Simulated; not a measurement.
# I6Cs2Te, HSE06: a self-consistent calculation at fixed positions

Program: an electronic-structure code (development build), plane waves with its own PAW datasets. The cell is strained, with displaced atoms. It was generated, and needn't be a real material.

## Input

Lengths are in Å, energies in eV and positions fractional. Keys for the starting density, mixing and convergence are left out.

```yaml
crystal:
  lattice:
    - [0.237529, 5.794508, 5.678684]
    - [5.955162, 0.009847, 5.906367]
    - [5.738555, 5.805582, 0.226455]
  atoms:
    - { symbol: I, position: [0.749114, 0.30512, 0.204857] }
    - { symbol: I, position: [0.270623, 0.740597, 0.269411] }
    - { symbol: I, position: [0.201884, 0.772884, 0.740683] }
    - { symbol: I, position: [0.768443, 0.269972, 0.756775] }
    - { symbol: I, position: [0.24673, 0.213609, 0.750376] }
    - { symbol: I, position: [0.781653, 0.782985, 0.205272] }
    - { symbol: Cs, position: [0.233583, 0.250612, 0.262616] }
    - { symbol: Cs, position: [0.798475, 0.781983, 0.700996] }
    - { symbol: Te, position: [0.990498, 0.992195, 0.997296] }
kpoints:
  mp_grid: { grid: [2, 2, 2], shift: [0, 0, 0] }
magnetization:
  spin_polarized: false
scf:
  occupations: { method: fermi_dirac }
hamiltonian:
  pseudopotentials: { kind: paw }
  xc: hse06
basis:
  ecutwfc: 420
```

## Result

The hybrid ran on the mesh above. Its free energy and density were then corrected to a 3×3×3 mesh, by adding the change that a PBE run showed between the two meshes.

- Free energy: -63445.7337 eV per cell, -7049.5260 eV per atom (its zero depends on the PAW datasets)
- Valence electrons: 136
- k-points at the start of the run: 8
- Spin: not polarised

Electrons near each atom are the smooth valence density's integral over a sphere (radii in Å: I 1.40, Cs 1.40, Te 1.40). The spheres may overlap, only waves up to 11 Å⁻¹ are summed, and the values aren't ionic charges.

| Atom | Electrons |
|---|---|
| I 1 | 15.10 |
| I 2 | 15.10 |
| I 3 | 15.16 |
| I 4 | 15.14 |
| I 5 | 15.21 |
| I 6 | 15.35 |
| Cs 7 | 6.68 |
| Cs 8 | 6.70 |
| Te 9 | 14.23 |

Long-wave Fourier components of the smooth valence density, as the integral over the cell of the density times exp(-iG·r), in electrons:

| h k l | d, Å | Re | Im |
|---|---|---|---|
| 1 1 1 | 6.802 | 15.1 | 1.18 |
| 0 1 0 | 6.787 | 16.1 | 1.33 |
| 0 0 1 | 6.448 | 17.5 | 1.15 |
| 1 0 0 | 6.431 | 23.9 | 0.79 |
| 1 0 1 | 5.795 | 28.6 | 17.5 |
| 0 1 1 | 5.714 | 29.0 | 3.89 |
| 1 1 0 | 5.666 | 30.4 | -1.04 |
| 1 2 1 | 4.194 | -2.80 | -4.14 |
| 1 1 2 | 4.076 | -2.92 | 8.54 |
| 1 -1 0 | 4.061 | -2.43 | -9.88 |
| 0 1 -1 | 4.052 | -5.59 | -9.67 |
| 2 1 1 | 4.050 | -4.08 | 15.4 |
| 1 0 -1 | 3.872 | -3.14 | 3.53 |
| 1 2 2 | 3.529 | 21.2 | 2.37 |

This state isn't known to be the ground state.
